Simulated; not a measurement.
# Mn2Sn2O6, a composed functional +U: a self-consistent calculation at fixed positions

Program: an electronic-structure code (development build), plane waves with its own PAW datasets. The cell matches entry 1004021 of the Crystallography Open Database, at 1.012 times its volume per atom.

## Input

Lengths are in Å, energies in eV and positions fractional. Keys for the starting density, mixing and convergence are left out.

```yaml
crystal:
  lattice:
    - [5.76285953, 0.0, 0.0]
    - [3.25167843, 4.75785297, 0.0]
    - [3.25167843, 1.71622776, 4.43753235]
  atoms:
    - { symbol: Mn, position: [0.3617, 0.3617, 0.3617], spin: 4.5 }
    - { symbol: Mn, position: [0.6383, 0.6383, 0.6383], spin: -4.5 }
    - { symbol: Sn, position: [0.1512, 0.1512, 0.1512] }
    - { symbol: Sn, position: [0.8488, 0.8488, 0.8488] }
    - { symbol: O, position: [0.557, 0.96, 0.227] }
    - { symbol: O, position: [0.227, 0.557, 0.96] }
    - { symbol: O, position: [0.96, 0.227, 0.557] }
    - { symbol: O, position: [0.443, 0.04, 0.773] }
    - { symbol: O, position: [0.773, 0.443, 0.04] }
    - { symbol: O, position: [0.04, 0.773, 0.443] }
kpoints:
  mp_grid: { grid: [4, 4, 4], shift: [0.5, 0.5, 0.5] }
magnetization:
  spin_polarized: true
scf:
  occupations: { method: fermi_dirac }
  lower_state_search: "off"
hamiltonian:
  pseudopotentials: { kind: paw }
  xc:
    exchange: { pbe: { weight: 1.0, kappa: 1.076, mu: 0.1754 } }
    correlation: { lyp: 1.0 }
  hubbard:
    projectors: all-electron-ortho-atomic
    sites: [{ species: Mn, l: d, u_eff: 4.71 }]
basis:
  ecutwfc: 420
```

## Result

- Free energy: -23132.5214 eV per cell, -2313.2521 eV per atom (its zero depends on the PAW datasets)
- Energy extrapolated to zero smearing: -23132.5213 eV per cell
- Valence electrons: 94
- k-points at the start of the run: 12
- Spin: collinear
- Total spin moment of the cell: about 0.0 μB

Electrons near each atom are the smooth valence density's integral over a sphere (radii in Å: Mn 1.40, Sn 1.40, O 0.95). The spheres may overlap, only waves up to 11 Å⁻¹ are summed, and the values aren't ionic charges. The spin moments are the program's own, from other spheres that don't overlap.

| Atom | Electrons | Spin moment, μB |
|---|---|---|
| Mn 1 | 14.04 | 4.21 |
| Mn 2 | 14.04 | -4.21 |
| Sn 3 | 12.67 | 0.00 |
| Sn 4 | 12.67 | 0.00 |
| O 5 | 5.74 | -0.01 |
| O 6 | 5.74 | -0.01 |
| O 7 | 5.74 | -0.01 |
| O 8 | 5.74 | 0.01 |
| O 9 | 5.74 | 0.01 |
| O 10 | 5.74 | 0.01 |

Long-wave Fourier components of the smooth valence density, as its integral over the cell times exp(-iG·r), in electrons:

| h k l | d, Å | Re | Im |
|---|---|---|---|
| 1 1 1 | 4.854 | -0.23 | 0.00 |
| 1 0 0 | 4.438 | -1.89 | 0.00 |
| 0 0 1 | 4.438 | -1.89 | 0.00 |
| 0 1 0 | 4.438 | -1.89 | 0.00 |
| 1 1 0 | 3.925 | -14.2 | 0.00 |
| 0 1 1 | 3.925 | -14.2 | 0.00 |
| 1 0 1 | 3.925 | -14.2 | 0.00 |
| 2 1 1 | 2.869 | -27.9 | 0.00 |
| 1 1 2 | 2.869 | -27.9 | 0.00 |
| 1 2 1 | 2.869 | -27.9 | 0.00 |
| 1 0 -1 | 2.690 | 22.2 | 0.00 |
| 1 -1 0 | 2.690 | 22.2 | 0.00 |
| 0 1 -1 | 2.690 | 22.2 | 0.00 |
| 2 2 1 | 2.470 | 5.95 | 0.00 |

This state isn't known to be the ground state.
